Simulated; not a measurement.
# Au2Fe2O6, PBEsol: a self-consistent calculation at fixed positions

Program: an electronic-structure code (development build), plane waves with its own PAW datasets. The cell is a known structure type with other elements put in, at an estimated volume. It was generated, and needn't be a real material.

## Input

Lengths are in Å, energies in eV and positions fractional. Keys for the starting density, mixing and convergence are left out.

```yaml
crystal:
  lattice:
    - [2.61043738, 4.52140875, 0.0]
    - [-2.61043738, 4.52140875, 0.0]
    - [-2.61043738, 1.5071329, 4.33042736]
  atoms:
    - { symbol: Au, position: [0.0, 0.0, 0.0] }
    - { symbol: Au, position: [0.5, 0.0, 0.5] }
    - { symbol: Fe, position: [0.22084, 0.55832, 0.66252] }
    - { symbol: Fe, position: [0.72084, 0.55832, 0.16252] }
    - { symbol: O, position: [0.40019, 0.66452, 0.85837] }
    - { symbol: O, position: [0.93529, 0.54182, 0.85837] }
    - { symbol: O, position: [0.52289, 0.07692, 0.85837] }
    - { symbol: O, position: [0.43529, 0.66452, 0.35837] }
    - { symbol: O, position: [0.02289, 0.54182, 0.35837] }
    - { symbol: O, position: [0.90019, 0.07692, 0.35837] }
kpoints:
  mp_grid: { grid: [4, 5, 4], shift: [0.5, 0.0, 0.0] }
magnetization:
  spin_polarized: false
scf:
  occupations: { method: fermi_dirac }
  lower_state_search: "off"
hamiltonian:
  pseudopotentials: { kind: paw }
  xc: pbesol
basis:
  ecutwfc: 420
```

## Result

- Free energy: -38264.5759 eV per cell, -3826.4576 eV per atom (its zero depends on the PAW datasets)
- Energy extrapolated to zero smearing: -38264.3775 eV per cell
- Valence electrons: 106
- k-points at the start of the run: 40
- Spin: not polarised

Electrons near each atom are the smooth valence density's integral over a sphere (radii in Å: Au 1.40, Fe 1.40, O 0.95). The spheres may overlap, only waves up to 11 Å⁻¹ are summed, and the values aren't ionic charges.

| Atom | Electrons |
|---|---|
| Au 1 | 17.84 |
| Au 2 | 17.84 |
| Fe 3 | 17.19 |
| Fe 4 | 17.19 |
| O 5 | 5.63 |
| O 6 | 5.63 |
| O 7 | 5.63 |
| O 8 | 5.63 |
| O 9 | 5.63 |
| O 10 | 5.63 |

Long-wave Fourier components of the smooth valence density, as its integral over the cell times exp(-iG·r), in electrons:

| h k l | d, Å | Re | Im |
|---|---|---|---|
| 0 1 0 | 3.711 | -2.00 | 15.3 |
| 1 0 -1 | 3.711 | -2.00 | 15.3 |
| 1 1 1 | 3.711 | -2.00 | -15.3 |
| 0 1 2 | 2.638 | 32.1 | 8.23 |
| 1 0 1 | 2.638 | 32.1 | 8.23 |
| 1 1 -1 | 2.638 | 32.1 | -8.23 |
| 1 2 1 | 2.610 | 32.3 | 0.00 |
| 1 -1 -1 | 2.610 | 32.3 | 0.00 |
| 2 1 0 | 2.610 | 32.3 | 0.00 |
| 1 2 0 | 2.236 | 7.63 | 6.13 |
| 1 2 2 | 2.236 | -7.63 | 6.13 |
| 1 -1 0 | 2.236 | -7.63 | 6.13 |
| 1 -1 -2 | 2.236 | 7.63 | 6.13 |
| 2 1 1 | 2.236 | 7.63 | -6.13 |

This state isn't known to be the ground state.
